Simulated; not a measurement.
# TiCs2F6H, r2SCAN: a self-consistent calculation at fixed positions

Program: an electronic-structure code (development build), plane waves with its own PAW datasets. The cell is a crystal's, with a point defect. It was generated, and needn't be a real material.

## Input

Lengths are in Å, energies in eV and positions fractional. Keys for the starting density, mixing and convergence are left out.

```yaml
crystal:
  lattice:
    - [6.334719, -0.002464, 0.004668]
    - [-3.169494, 5.472371, -0.00652]
    - [0.00376, -0.003892, 5.101543]
  atoms:
    - { symbol: Ti, position: [0.983428, 0.02279, 0.989662] }
    - { symbol: Cs, position: [0.631017, 0.316706, 0.276096] }
    - { symbol: Cs, position: [0.31656, 0.663149, 0.673919] }
    - { symbol: F, position: [0.147818, 0.83412, 0.206463] }
    - { symbol: F, position: [0.125451, 0.28583, 0.273797] }
    - { symbol: F, position: [0.708038, 0.859619, 0.225027] }
    - { symbol: F, position: [0.853401, 0.16116, 0.813023] }
    - { symbol: F, position: [0.312553, 0.138575, 0.811796] }
    - { symbol: F, position: [0.810457, 0.695259, 0.811932] }
    - { symbol: H, position: [0.905735, 0.915079, 0.45935] }
kpoints:
  mp_grid: { grid: [4, 4, 4], shift: [0.0, 0.0, 0.0] }
magnetization:
  spin_polarized: false
scf:
  occupations: { method: fermi_dirac }
  lower_state_search: "off"
hamiltonian:
  pseudopotentials: { kind: paw }
  xc: r2scan
basis:
  ecutwfc: 500
```

## Result

- Free energy: -18760.3382 eV per cell, -1876.0338 eV per atom (its zero depends on the PAW datasets)
- Energy extrapolated to zero smearing: -18760.2569 eV per cell
- Valence electrons: 73
- k-points at the start of the run: 36
- Spin: not polarised

Electrons near each atom are the smooth valence density's integral over a sphere (radii in Å: Ti 1.40, Cs 1.40, F 0.96, H 0.66). The spheres may overlap, only waves up to 11 Å⁻¹ are summed, and the values aren't ionic charges.

| Atom | Electrons |
|---|---|
| Ti 1 | 11.70 |
| Cs 2 | 6.69 |
| Cs 3 | 6.69 |
| F 4 | 6.68 |
| F 5 | 6.70 |
| F 6 | 6.71 |
| F 7 | 6.78 |
| F 8 | 6.70 |
| F 9 | 6.70 |
| H 10 | 0.43 |

Long-wave Fourier components of the smooth valence density, as the integral over the cell of the density times exp(-iG·r), in electrons:

| h k l | d, Å | Re | Im |
|---|---|---|---|
| 1 -1 0 | 5.484 | 14.7 | 2.41 |
| 1 0 0 | 5.480 | 14.4 | 1.85 |
| 0 1 0 | 5.471 | 16.1 | -1.34 |
| 0 0 1 | 5.101 | 14.3 | -1.33 |
| 1 -1 1 | 3.739 | 10.9 | -1.57 |
| 1 0 1 | 3.735 | 9.23 | 2.67 |
| 0 1 -1 | 3.734 | 11.8 | -0.43 |
| 1 0 -1 | 3.733 | 11.3 | 5.11 |
| 1 -1 -1 | 3.732 | 9.08 | -2.31 |
| 0 1 1 | 3.728 | 12.9 | -1.61 |
| 2 -1 0 | 3.167 | 2.43 | 10.1 |
| 1 -2 0 | 3.162 | 3.57 | 1.46 |
| 1 1 0 | 3.160 | 4.24 | -0.36 |
| 2 -2 0 | 2.742 | -10.2 | 3.19 |

This state isn't known to be the ground state.
